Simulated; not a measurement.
# Co2GaV, PBE: a self-consistent calculation at fixed positions

Program: an electronic-structure code (development build), plane waves with its own PAW datasets. The cell is a known structure type with other elements put in, at an estimated volume, with no exact symmetry. It was generated, and needn't be a real material.

## Input

Lengths are in Å, energies in eV and positions fractional. Keys for the starting density, mixing and convergence are left out.

```yaml
crystal:
  lattice:
    - [-0.177419, 2.975353, 2.958945]
    - [2.812356, -0.065694, 2.84722]
    - [2.807046, 2.858319, -0.060384]
  atoms:
    - { symbol: Co, position: [0.239546, 0.251623, 0.237072], spin: 1.66, spin_axis: [0.0, 0.0, 1.0] }
    - { symbol: Co, position: [0.744514, 0.718304, 0.787723], spin: 1.66, spin_axis: [0.2095, 0.0, -0.97781] }
    - { symbol: Ga, position: [0.979063, 0.012588, 0.001122] }
    - { symbol: V, position: [0.470755, 0.509815, 0.517408] }
kpoints:
  mp_grid: { grid: [5, 5, 5], shift: [0.0, 0.0, 0.0] }
magnetization:
  noncollinear: true
  spin_orbit: false
scf:
  occupations: { method: fermi_dirac }
hamiltonian:
  pseudopotentials: { kind: paw }
  xc: pbe
basis:
  ecutwfc: 420
```

## Result

The moments were held by a constraint that the input above leaves out: spin_locking {"lock_directions": true}.

- Free energy: -16948.5596 eV per cell, -4237.1399 eV per atom (its zero depends on the PAW datasets)
- Energy extrapolated to zero smearing: -16948.4619 eV per cell
- Valence electrons: 60
- k-points at the start of the run: 63
- Spin: spinor wavefunctions, with every site's spin moment under 0.01 μB

Electrons near each atom are the smooth valence density's integral over a sphere (radii in Å: Co 1.39, Ga 1.40, V 1.40). The spheres may overlap, only waves up to 11 Å⁻¹ are summed, and the values aren't ionic charges.

| Atom | Electrons |
|---|---|
| Co 1 | 16.94 |
| Co 2 | 16.93 |
| Ga 3 | 12.50 |
| V 4 | 12.37 |

Long-wave Fourier components of the smooth valence density, as the integral over the cell of the density times exp(-iG·r), in electrons:

| h k l | d, Å | Re | Im |
|---|---|---|---|
| 1 0 0 | 3.536 | 1.11 | -0.38 |
| 0 1 0 | 3.361 | -2.15 | -0.47 |
| 0 0 1 | 3.353 | 4.96 | 0.59 |
| 1 1 1 | 3.260 | -1.17 | 0.20 |
| 1 0 1 | 2.945 | -7.51 | 2.44 |
| 1 1 0 | 2.929 | -7.52 | -2.13 |
| 0 1 1 | 2.890 | -7.90 | -2.59 |
| 1 -1 0 | 2.130 | 32.9 | 2.10 |
| 1 0 -1 | 2.120 | 32.6 | 5.27 |
| 2 1 1 | 2.092 | 32.5 | 4.72 |
| 0 1 -1 | 2.062 | 31.5 | 3.01 |
| 1 1 2 | 2.002 | 31.1 | -0.49 |
| 1 2 1 | 2.000 | 31.3 | 2.56 |
| 2 0 1 | 1.821 | -2.00 | 0.27 |
